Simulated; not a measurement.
# O4Ag2Ga2, r2SCAN0: a self-consistent calculation at fixed positions

Program: an electronic-structure code (development build), plane waves with its own PAW datasets. The cell is strained, with displaced atoms. It was generated, and needn't be a real material.

## Input

Lengths are in Å, energies in eV and positions fractional. Keys for the starting density, mixing and convergence are left out.

```yaml
crystal:
  lattice:
    - [3.088053, 0.024925, 0.025144]
    - [-1.522441, 2.635368, -0.043323]
    - [0.102624, -0.144926, 12.325329]
  atoms:
    - { symbol: O, position: [0.328552, 0.655313, 0.074934] }
    - { symbol: O, position: [0.778247, 0.387518, 0.608223] }
    - { symbol: O, position: [0.287784, 0.555225, 0.400491] }
    - { symbol: O, position: [0.613898, 0.278742, 0.900427] }
    - { symbol: Ag, position: [0.373499, 0.701237, 0.255084] }
    - { symbol: Ag, position: [0.682976, 0.215216, 0.766346] }
    - { symbol: Ga, position: [0.035796, 0.065119, 0.001378] }
    - { symbol: Ga, position: [0.013973, 0.087875, 0.504725] }
kpoints:
  mp_grid: { grid: [4, 4, 1], shift: [0, 0, 0] }
magnetization:
  spin_polarized: false
scf:
  occupations: { method: cold, width: 0.2057 }
hamiltonian:
  pseudopotentials: { kind: paw }
  xc: r2scan0
basis:
  ecutwfc: 500
```

## Result

The hybrid ran on the mesh above. Its free energy and density were then corrected to a 7×7×2 mesh, by adding the change that an r2SCAN run showed between the two meshes.

- Free energy: -25053.5789 eV per cell, -3131.6974 eV per atom (its zero depends on the PAW datasets)
- Valence electrons: 88
- k-points at the start of the run: 10
- Spin: not polarised

Electrons near each atom are the smooth valence density's integral over a sphere (radii in Å: O 0.95, Ag 1.40, Ga 1.40). The spheres may overlap, only waves up to 11 Å⁻¹ are summed, and the values aren't ionic charges.

| Atom | Electrons |
|---|---|
| O 1 | 5.79 |
| O 2 | 5.68 |
| O 3 | 5.81 |
| O 4 | 5.95 |
| Ag 5 | 18.37 |
| Ag 6 | 19.02 |
| Ga 7 | 12.64 |
| Ga 8 | 12.44 |

Long-wave Fourier components of the smooth valence density, as the integral over the cell of the density times exp(-iG·r), in electrons:

| h k l | d, Å | Re | Im |
|---|---|---|---|
| 0 0 1 | 12.322 | 2.00 | 1.28 |
| 0 0 2 | 6.161 | -2.59 | 4.35 |
| 0 0 3 | 4.107 | 0.12 | 0.77 |
| 0 0 4 | 3.080 | 29.8 | -8.96 |
| 1 0 0 | 2.686 | -1.56 | -1.29 |
| 1 -1 0 | 2.648 | -8.46 | 14.7 |
| 0 1 0 | 2.647 | 3.72 | -9.89 |
| 1 0 1 | 2.626 | -30.9 | 2.83 |
| 1 0 -1 | 2.623 | 21.9 | -4.34 |
| 1 -1 1 | 2.603 | 19.0 | -11.2 |
| 0 1 -1 | 2.601 | -24.2 | -6.62 |
| 0 1 1 | 2.575 | 31.5 | 7.13 |
| 1 -1 -1 | 2.575 | -20.3 | 3.89 |
| 1 0 2 | 2.465 | 25.9 | -10.8 |

This state isn't known to be the ground state.
